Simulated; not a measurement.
# Co16H4Y4, r2SCAN: a self-consistent calculation at fixed positions

Program: an electronic-structure code (development build), plane waves with its own PAW datasets. The cell is a crystal's, with a point defect. It was generated, and needn't be a real material.

## Input

Lengths are in Å, energies in eV and positions fractional. Keys for the starting density, mixing and convergence are left out.

```yaml
crystal:
  lattice:
    - [7.748946, 4.177208, 0.028603]
    - [-2.677547, 4.341, -0.050932]
    - [0.054605, -0.049228, 6.847114]
  atoms:
    - { symbol: Co, position: [0.171728, 0.510275, 0.995244] }
    - { symbol: Co, position: [0.664464, 0.020448, 0.023708] }
    - { symbol: Co, position: [0.364565, 0.002326, 0.989698] }
    - { symbol: Co, position: [0.829557, 0.504508, 0.014703] }
    - { symbol: H, position: [0.137833, 0.506383, 0.46942] }
    - { symbol: H, position: [0.673931, 0.99773, 0.500345] }
    - { symbol: Co, position: [0.329336, 0.017966, 0.510181] }
    - { symbol: H, position: [0.814605, 0.467143, 0.462575] }
    - { symbol: "Y", position: [0.017931, 0.006163, 0.482612] }
    - { symbol: "Y", position: [0.514396, 0.530936, 0.507179] }
    - { symbol: "Y", position: [0.997877, 0.979179, 0.014755] }
    - { symbol: "Y", position: [0.507169, 0.490995, 0.987692] }
    - { symbol: Co, position: [0.270842, 0.750034, 0.2881] }
    - { symbol: Co, position: [0.772198, 0.267098, 0.302036] }
    - { symbol: Co, position: [0.270249, 0.253402, 0.310907] }
    - { symbol: Co, position: [0.764214, 0.774727, 0.270935] }
    - { symbol: Co, position: [0.995514, 0.501904, 0.28675] }
    - { symbol: Co, position: [0.474972, 0.011786, 0.292276] }
    - { symbol: Co, position: [0.9876, 0.485865, 0.690159] }
    - { symbol: Co, position: [0.50305, 0.007931, 0.70144] }
    - { symbol: Co, position: [0.250282, 0.242506, 0.717715] }
    - { symbol: Co, position: [0.76199, 0.761248, 0.726154] }
    - { symbol: H, position: [0.266229, 0.713667, 0.688688] }
    - { symbol: Co, position: [0.756282, 0.267515, 0.723715] }
kpoints:
  mp_grid: { grid: [2, 4, 3], shift: [0.0, 0.0, 0.0] }
magnetization:
  spin_polarized: false
scf:
  occupations: { method: fermi_dirac, width: 0.0181 }
  lower_state_search: "off"
hamiltonian:
  pseudopotentials: { kind: paw }
  xc: r2scan
basis:
  ecutwfc: 500
```

## Result

- Free energy: -97594.0894 eV per cell, -4066.4204 eV per atom (its zero depends on the PAW datasets)
- Energy extrapolated to zero smearing: -97594.0678 eV per cell
- Valence electrons: 320
- k-points at the start of the run: 14
- Spin: not polarised

Electrons near each atom are the smooth valence density's integral over a sphere (radii in Å: Co 1.39, H 0.66, Y 1.40). The spheres may overlap, only waves up to 11 Å⁻¹ are summed, and the values aren't ionic charges.

| Atom | Electrons |
|---|---|
| Co 1 | 16.51 |
| Co 2 | 16.77 |
| Co 3 | 16.73 |
| Co 4 | 16.88 |
| H 5 | 0.61 |
| H 6 | 0.56 |
| Co 7 | 18.98 |
| H 8 | 0.68 |
| Y 9 | 8.98 |
| Y 10 | 8.94 |
| Y 11 | 8.85 |
| Y 12 | 8.91 |
| Co 13 | 17.22 |
| Co 14 | 17.06 |
| Co 15 | 17.38 |
| Co 16 | 16.83 |
| Co 17 | 16.92 |
| Co 18 | 17.50 |
| Co 19 | 16.60 |
| Co 20 | 17.14 |
| Co 21 | 17.11 |
| Co 22 | 16.67 |
| H 23 | 0.50 |
| Co 24 | 16.77 |

Long-wave Fourier components of the smooth valence density, as its integral over the cell times exp(-iG·r), in electrons:

| h k l | d, Å | Re | Im |
|---|---|---|---|
| 1 0 0 | 8.788 | -9.43 | 3.59 |
| 0 0 1 | 6.846 | 1.01 | -16.6 |
| 1 0 1 | 5.416 | -8.89 | 13.7 |
| 1 0 -1 | 5.386 | 15.1 | 17.8 |
| 0 1 0 | 5.091 | 14.5 | -18.2 |
| 1 -1 0 | 4.521 | -54.5 | -18.8 |
| 2 0 0 | 4.394 | -48.3 | 34.6 |
| 1 1 0 | 4.298 | -81.2 | -13.4 |
| 0 1 -1 | 4.125 | -28.4 | 10.2 |
| 0 1 1 | 4.047 | 2.24 | 7.56 |
| 1 -1 1 | 3.809 | -9.06 | 25.4 |
| 1 -1 -1 | 3.737 | -11.7 | -2.35 |
| 2 0 1 | 3.708 | 1.91 | -2.70 |
| 2 0 -1 | 3.688 | -19.8 | -23.5 |

This state isn't known to be the ground state.
